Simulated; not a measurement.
# Mn2Cu2As2, a composed functional: a self-consistent calculation at fixed positions

Program: an electronic-structure code (development build), plane waves with its own PAW datasets. The cell is a known structure type with other elements put in, at an estimated volume. It was generated, and needn't be a real material.

## Input

Lengths are in Å, energies in eV and positions fractional. Keys for the starting density, mixing and convergence are left out.

```yaml
crystal:
  lattice:
    - [3.736943, 0.0, 0.0]
    - [0.0, 3.736943, 0.0]
    - [0.0, 0.0, 6.509028]
  atoms:
    - { symbol: Mn, position: [0.0, 0.5, 0.351], spin: -4.5 }
    - { symbol: Mn, position: [0.5, 0.0, 0.649], spin: 4.5 }
    - { symbol: Cu, position: [0.0, 0.0, 0.0], spin: -1.0 }
    - { symbol: Cu, position: [0.5, 0.5, 0.0], spin: 1.0 }
    - { symbol: As, position: [0.0, 0.5, 0.727] }
    - { symbol: As, position: [0.5, 0.0, 0.273] }
kpoints:
  mp_grid: { grid: [5, 5, 3], shift: [0, 0, 0] }
magnetization:
  spin_polarized: true
scf:
  occupations: { method: fermi_dirac, width: 0.0294 }
hamiltonian:
  pseudopotentials: { kind: paw }
  xc: { exchange: pbe, correlation: pbe, exx: { coeff: 0.069 } }
basis:
  ecutwfc: 420
```

## Result

- Free energy: -30760.4917 eV per cell, -5126.7486 eV per atom (its zero depends on the PAW datasets)
- Energy extrapolated to zero smearing: -30760.4902 eV per cell
- Valence electrons: 98
- k-points at the start of the run: 18
- Spin: collinear
- Total spin moment of the cell: about 0.0 μB

Electrons near each atom are the smooth valence density's integral over a sphere (radii in Å: Mn 1.40, Cu 1.40, As 1.40). The spheres may overlap, only waves up to 11 Å⁻¹ are summed, and the values aren't ionic charges. The spin moments are the program's own, from other spheres that don't overlap.

| Atom | Electrons | Spin moment, μB |
|---|---|---|
| Mn 1 | 14.15 | -3.68 |
| Mn 2 | 14.15 | 3.68 |
| Cu 3 | 18.69 | 0.00 |
| Cu 4 | 18.69 | 0.00 |
| As 5 | 14.31 | -0.01 |
| As 6 | 14.31 | 0.01 |

Long-wave Fourier components of the smooth valence density, as its integral over the cell times exp(-iG·r), in electrons:

| h k l | d, Å | Re | Im |
|---|---|---|---|
| 0 0 1 | 6.509 | 15.5 | 0.00 |
| 0 0 2 | 3.255 | 3.46 | 0.00 |
| 0 1 1 | 3.241 | 0.00 | -3.47 |
| 0 1 -1 | 3.241 | 0.00 | 3.47 |
| 1 0 1 | 3.241 | 0.00 | 3.47 |
| 1 0 -1 | 3.241 | 0.00 | -3.47 |
| 1 1 0 | 2.642 | -10.0 | 0.00 |
| 1 -1 0 | 2.642 | -10.0 | 0.00 |
| 0 1 2 | 2.454 | 0.00 | -12.2 |
| 0 1 -2 | 2.454 | 0.00 | 12.2 |
| 1 0 2 | 2.454 | 0.00 | 12.2 |
| 1 0 -2 | 2.454 | 0.00 | -12.2 |
| 1 1 1 | 2.448 | 39.4 | 0.00 |
| 1 1 -1 | 2.448 | 39.4 | 0.00 |

This state isn't known to be the ground state.
